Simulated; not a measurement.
# RbO8AuSe2, a composed functional: a self-consistent calculation at fixed positions

Program: an electronic-structure code (development build), plane waves with its own PAW datasets. The cell is a known structure type with other elements put in, at an estimated volume, with no exact symmetry. It was generated, and needn't be a real material.

## Input

Lengths are in Å, energies in eV and positions fractional. Keys for the starting density, mixing and convergence are left out.

```yaml
crystal:
  lattice:
    - [-0.00898885, 5.25586929, 0.01283282]
    - [5.35733058, -2.6372101, 0.01575865]
    - [3.24092867, -0.02191438, -6.62077635]
  atoms:
    - { symbol: Rb, position: [0.504483, 0.009331, 0.511506] }
    - { symbol: O, position: [0.654496, 0.341517, 0.077194] }
    - { symbol: O, position: [0.33556, 0.6357, 0.923098] }
    - { symbol: Au, position: [0.002056, 0.988041, 0.993484] }
    - { symbol: O, position: [0.355791, 0.234434, 0.791223] }
    - { symbol: O, position: [0.103021, 0.726959, 0.229569] }
    - { symbol: O, position: [0.649291, 0.768203, 0.207515] }
    - { symbol: O, position: [0.85284, 0.201623, 0.785472] }
    - { symbol: Se, position: [0.665678, 0.384817, 0.837859] }
    - { symbol: Se, position: [0.309011, 0.574611, 0.162141] }
    - { symbol: O, position: [0.851911, 0.714948, 0.677035] }
    - { symbol: O, position: [0.149283, 0.309747, 0.324348] }
kpoints:
  mp_grid: { grid: [4, 4, 3], shift: [0.0, 0.5, 0.0] }
magnetization:
  spin_polarized: false
scf:
  occupations: { method: fermi_dirac }
  lower_state_search: "off"
hamiltonian:
  pseudopotentials: { kind: paw }
  xc: { exchange: { b88: 0.72, pbe: 0.28 }, correlation: vwn5 }
basis:
  ecutwfc: 420
```

## Result

- Free energy: -32218.3875 eV per cell, -2684.8656 eV per atom (its zero depends on the PAW datasets)
- Energy extrapolated to zero smearing: -32218.3873 eV per cell
- Valence electrons: 108
- k-points at the start of the run: 24
- Spin: not polarised

Electrons near each atom are the smooth valence density's integral over a sphere (radii in Å: Rb 1.40, O 0.95, Au 1.40, Se 1.40). The spheres may overlap, only waves up to 11 Å⁻¹ are summed, and the values aren't ionic charges.

| Atom | Electrons |
|---|---|
| Rb 1 | 7.47 |
| O 2 | 5.73 |
| O 3 | 5.76 |
| Au 4 | 18.18 |
| O 5 | 5.97 |
| O 6 | 5.62 |
| O 7 | 5.73 |
| O 8 | 5.64 |
| Se 9 | 17.68 |
| Se 10 | 18.48 |
| O 11 | 5.73 |
| O 12 | 6.23 |

Long-wave Fourier components of the smooth valence density, as its integral over the cell times exp(-iG·r), in electrons:

| h k l | d, Å | Re | Im |
|---|---|---|---|
| 0 0 1 | 6.634 | 34.3 | 1.13 |
| 0 1 1 | 5.095 | 13.7 | 4.59 |
| 0 1 0 | 4.817 | -7.56 | -1.93 |
| 1 -1 0 | 4.616 | 8.43 | -0.19 |
| 1 0 0 | 4.612 | -0.64 | 0.08 |
| 1 -1 -1 | 4.236 | -9.93 | -1.23 |
| 1 0 1 | 4.212 | -15.3 | -2.69 |
| 0 1 2 | 3.549 | 43.6 | 2.42 |
| 1 0 -1 | 3.469 | 24.8 | 1.87 |
| 1 -1 1 | 3.459 | 32.2 | 0.03 |
| 0 0 2 | 3.317 | -10.2 | 1.18 |
| 0 1 -1 | 3.277 | -21.9 | -5.28 |
| 1 -1 -2 | 3.015 | -3.08 | -1.74 |
| 1 0 2 | 2.999 | 0.85 | 0.19 |

This state isn't known to be the ground state.
